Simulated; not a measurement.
# S4Fe2Rb2, a composed functional: a self-consistent calculation at fixed positions

Program: an electronic-structure code (development build), plane waves with its own PAW datasets. The cell is a crystal's, with a point defect. It was generated, and needn't be a real material.

## Input

Lengths are in Å, energies in eV and positions fractional. Keys for the starting density, mixing and convergence are left out.

```yaml
crystal:
  lattice:
    - [3.602283, 5.887094, -0.026119]
    - [3.59772, -5.884283, -0.000365]
    - [2.049277, 0.011867, -5.02956]
  atoms:
    - { symbol: S, position: [0.989544, 0.030687, 0.770571] }
    - { symbol: Fe, position: [0.01136, 0.980155, 0.25893] }
    - { symbol: Rb, position: [0.373151, 0.672444, 0.696603] }
    - { symbol: Rb, position: [0.603928, 0.336592, 0.269804] }
    - { symbol: S, position: [0.268332, 0.083856, 0.95515] }
    - { symbol: S, position: [0.859521, 0.667905, 0.625235] }
    - { symbol: S, position: [0.674498, 0.867024, 0.094748] }
    - { symbol: Fe, position: [0.124587, 0.293802, 0.393343] }
kpoints:
  mp_grid: { grid: [3, 3, 4], shift: [0.0, 0.5, 0.0] }
magnetization:
  spin_polarized: false
scf:
  occupations: { method: fermi_dirac }
  lower_state_search: "off"
hamiltonian:
  pseudopotentials: { kind: paw }
  xc: { exchange: r2scan, correlation: pbesol }
basis:
  ecutwfc: 500
```

## Result

- Free energy: -19180.0512 eV per cell, -2397.5064 eV per atom (its zero depends on the PAW datasets)
- Energy extrapolated to zero smearing: -19179.9257 eV per cell
- Valence electrons: 74
- k-points at the start of the run: 19
- Spin: not polarised

Electrons near each atom are the smooth valence density's integral over a sphere (radii in Å: S 1.32, Fe 1.40, Rb 1.40). The spheres may overlap, only waves up to 11 Å⁻¹ are summed, and the values aren't ionic charges.

| Atom | Electrons |
|---|---|
| S 1 | 5.55 |
| Fe 2 | 16.28 |
| Rb 3 | 7.48 |
| Rb 4 | 7.49 |
| S 5 | 5.73 |
| S 6 | 5.28 |
| S 7 | 5.39 |
| Fe 8 | 15.56 |

Long-wave Fourier components of the smooth valence density, as its integral over the cell times exp(-iG·r), in electrons:

| h k l | d, Å | Re | Im |
|---|---|---|---|
| 1 -1 0 | 5.886 | 28.4 | 6.14 |
| 0 1 0 | 5.797 | 13.2 | -7.41 |
| 1 0 0 | 5.793 | 19.3 | -8.25 |
| 0 0 1 | 5.022 | -9.36 | -16.7 |
| 1 0 1 | 4.636 | -8.37 | -6.43 |
| 0 1 1 | 4.624 | -4.96 | -2.10 |
| 1 -1 1 | 3.829 | -4.50 | -20.9 |
| 1 -1 -1 | 3.812 | -1.82 | 6.01 |
| 1 1 1 | 3.443 | 4.84 | -0.96 |
| 1 -2 0 | 3.382 | 13.5 | 1.54 |
| 2 -1 0 | 3.379 | 30.5 | 0.03 |
| 1 1 0 | 3.329 | 5.51 | -6.79 |
| 0 1 -1 | 3.296 | 21.7 | 15.1 |
| 1 0 -1 | 3.290 | -8.87 | 16.8 |

This state isn't known to be the ground state.
